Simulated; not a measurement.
# La3As4, PBE: a self-consistent calculation at fixed positions

Program: an electronic-structure code (development build), plane waves with its own PAW datasets. The cell is a crystal's, with a point defect. It was generated, and needn't be a real material.

## Input

Lengths are in Å, energies in eV and positions fractional. Keys for the starting density, mixing and convergence are left out.

```yaml
crystal:
  lattice:
    - [-5.885481, -0.044446, -0.057941]
    - [0.057941, -0.071183, 5.996149]
    - [2.958216, 5.956738, -3.040287]
  atoms:
    - { symbol: La, position: [0.532651, 0.526485, 0.031032] }
    - { symbol: La, position: [0.732937, 0.262918, 0.510531] }
    - { symbol: La, position: [0.236635, 0.726146, 0.467988] }
    - { symbol: As, position: [0.739624, 0.718181, 0.51466] }
    - { symbol: As, position: [0.248436, 0.231357, 0.496957] }
    - { symbol: As, position: [0.038532, 0.507761, 0.005288] }
    - { symbol: As, position: [0.534048, 0.008451, 0.047102] }
kpoints:
  mp_grid: { grid: [4, 4, 3], shift: [0.5, 0.0, 0.0] }
magnetization:
  spin_polarized: false
scf:
  occupations: { method: fermi_dirac }
  lower_state_search: "off"
hamiltonian:
  pseudopotentials: { kind: paw }
  xc: pbe
basis:
  ecutwfc: 420
```

## Result

- Free energy: -38179.6764 eV per cell, -5454.2395 eV per atom (its zero depends on the PAW datasets)
- Energy extrapolated to zero smearing: -38179.5625 eV per cell
- Valence electrons: 93
- k-points at the start of the run: 24
- Spin: not polarised

Electrons near each atom are the smooth valence density's integral over a sphere (radii in Å: La 1.40, As 1.40). The spheres may overlap, only waves up to 11 Å⁻¹ are summed, and the values aren't ionic charges.

| Atom | Electrons |
|---|---|
| La 1 | 8.30 |
| La 2 | 8.38 |
| La 3 | 8.29 |
| As 4 | 14.21 |
| As 5 | 14.11 |
| As 6 | 14.12 |
| As 7 | 13.97 |

Long-wave Fourier components of the smooth valence density, as its integral over the cell times exp(-iG·r), in electrons:

| h k l | d, Å | Re | Im |
|---|---|---|---|
| 0 0 1 | 5.897 | -8.68 | -6.08 |
| 0 1 -1 | 5.396 | -5.84 | 3.66 |
| 1 0 -1 | 5.298 | -3.37 | -3.57 |
| 0 1 0 | 5.292 | -10.3 | 0.96 |
| 1 0 0 | 5.233 | -8.34 | 1.15 |
| 1 -1 0 | 4.241 | -5.89 | 0.35 |
| 1 1 -1 | 4.158 | -6.61 | 6.44 |
| 1 -1 1 | 3.453 | -27.5 | 11.0 |
| 1 1 -2 | 3.443 | -27.2 | -6.82 |
| 1 -1 -1 | 3.433 | -29.1 | 2.86 |
| 1 1 0 | 3.355 | -28.0 | 1.22 |
| 0 1 -2 | 3.324 | -7.88 | 3.35 |
| 1 0 -2 | 3.292 | -9.35 | -6.87 |
| 0 1 1 | 3.252 | -2.87 | -0.91 |

This state isn't known to be the ground state.
